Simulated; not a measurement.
# Zn8Cl4N4, a composed functional: a self-consistent calculation at fixed positions

Program: an electronic-structure code (development build), plane waves with its own PAW datasets. The cell is disordered. It was generated, and needn't be a real material.

## Input

Lengths are in Å, energies in eV and positions fractional. Keys for the starting density, mixing and convergence are left out.

```yaml
crystal:
  lattice:
    - [6.934441, 0.539047, -0.507564]
    - [0.485629, 6.056133, -0.255755]
    - [-1.276898, -0.026001, 7.342687]
  atoms:
    - { symbol: Zn, position: [0.822513, 0.310691, 0.238547] }
    - { symbol: Zn, position: [0.143733, 0.576369, 0.333973] }
    - { symbol: Zn, position: [0.461061, 0.661587, 0.143128] }
    - { symbol: Zn, position: [0.962656, 0.500061, 0.635524] }
    - { symbol: Zn, position: [0.713636, 0.149093, 0.610026] }
    - { symbol: Zn, position: [0.290179, 0.966187, 0.546645] }
    - { symbol: Zn, position: [0.82745, 0.763135, 0.938067] }
    - { symbol: Zn, position: [0.432477, 0.217462, 0.255483] }
    - { symbol: Cl, position: [0.08741, 0.362626, 0.994975] }
    - { symbol: Cl, position: [0.458514, 0.533002, 0.640442] }
    - { symbol: Cl, position: [0.088479, 0.978802, 0.818415] }
    - { symbol: Cl, position: [0.118872, 0.977381, 0.172449] }
    - { symbol: "N", position: [0.62075, 0.769848, 0.489092] }
    - { symbol: "N", position: [0.719176, 0.384636, 0.896285] }
    - { symbol: "N", position: [0.71862, 0.925814, 0.221424] }
    - { symbol: "N", position: [0.93672, 0.865532, 0.478908] }
kpoints:
  mp_grid: { grid: [3, 3, 3], shift: [0.0, 0.5, 0.5] }
magnetization:
  spin_polarized: false
scf:
  occupations: { method: fermi_dirac, width: 0.1269 }
  lower_state_search: "off"
hamiltonian:
  pseudopotentials: { kind: paw }
  xc:
    exchange: { pbe: { weight: 1.0, kappa: 0.949, mu: 0.2673 } }
    correlation: lda
basis:
  ecutwfc: 420
```

## Result

- Free energy: -32998.8262 eV per cell, -2062.4266 eV per atom (its zero depends on the PAW datasets)
- Energy extrapolated to zero smearing: -32998.6082 eV per cell
- Valence electrons: 144
- k-points at the start of the run: 14
- Spin: not polarised

Electrons near each atom are the smooth valence density's integral over a sphere (radii in Å: Zn 1.40, Cl 1.28, N 1.02). The spheres may overlap, only waves up to 11 Å⁻¹ are summed, and the values aren't ionic charges.

| Atom | Electrons |
|---|---|
| Zn 1 | 10.85 |
| Zn 2 | 10.91 |
| Zn 3 | 10.80 |
| Zn 4 | 10.81 |
| Zn 5 | 10.83 |
| Zn 6 | 10.83 |
| Zn 7 | 10.80 |
| Zn 8 | 10.90 |
| Cl 9 | 6.23 |
| Cl 10 | 6.15 |
| Cl 11 | 6.23 |
| Cl 12 | 6.27 |
| N 13 | 4.29 |
| N 14 | 4.34 |
| N 15 | 4.34 |
| N 16 | 4.35 |

Long-wave Fourier components of the smooth valence density, as its integral over the cell times exp(-iG·r), in electrons:

| h k l | d, Å | Re | Im |
|---|---|---|---|
| 0 0 1 | 7.229 | -11.5 | -15.2 |
| 1 0 0 | 6.689 | 9.59 | 8.44 |
| 0 1 0 | 6.002 | -3.72 | 3.19 |
| 1 0 -1 | 5.616 | 14.2 | -4.69 |
| 1 1 0 | 4.843 | 2.50 | -0.24 |
| 0 1 -1 | 4.666 | -2.41 | -0.17 |
| 0 1 1 | 4.571 | -10.5 | 5.68 |
| 1 1 -1 | 4.427 | -5.77 | -4.30 |
| 1 0 1 | 4.417 | -6.74 | 17.2 |
| 1 -1 0 | 4.168 | -11.5 | -4.41 |
| 1 -1 -1 | 3.838 | 13.8 | 0.95 |
| 1 1 1 | 3.714 | 5.65 | -8.19 |
| 0 0 2 | 3.615 | -7.06 | -18.7 |
| 1 0 -2 | 3.550 | 3.38 | -12.3 |

This state isn't known to be the ground state.
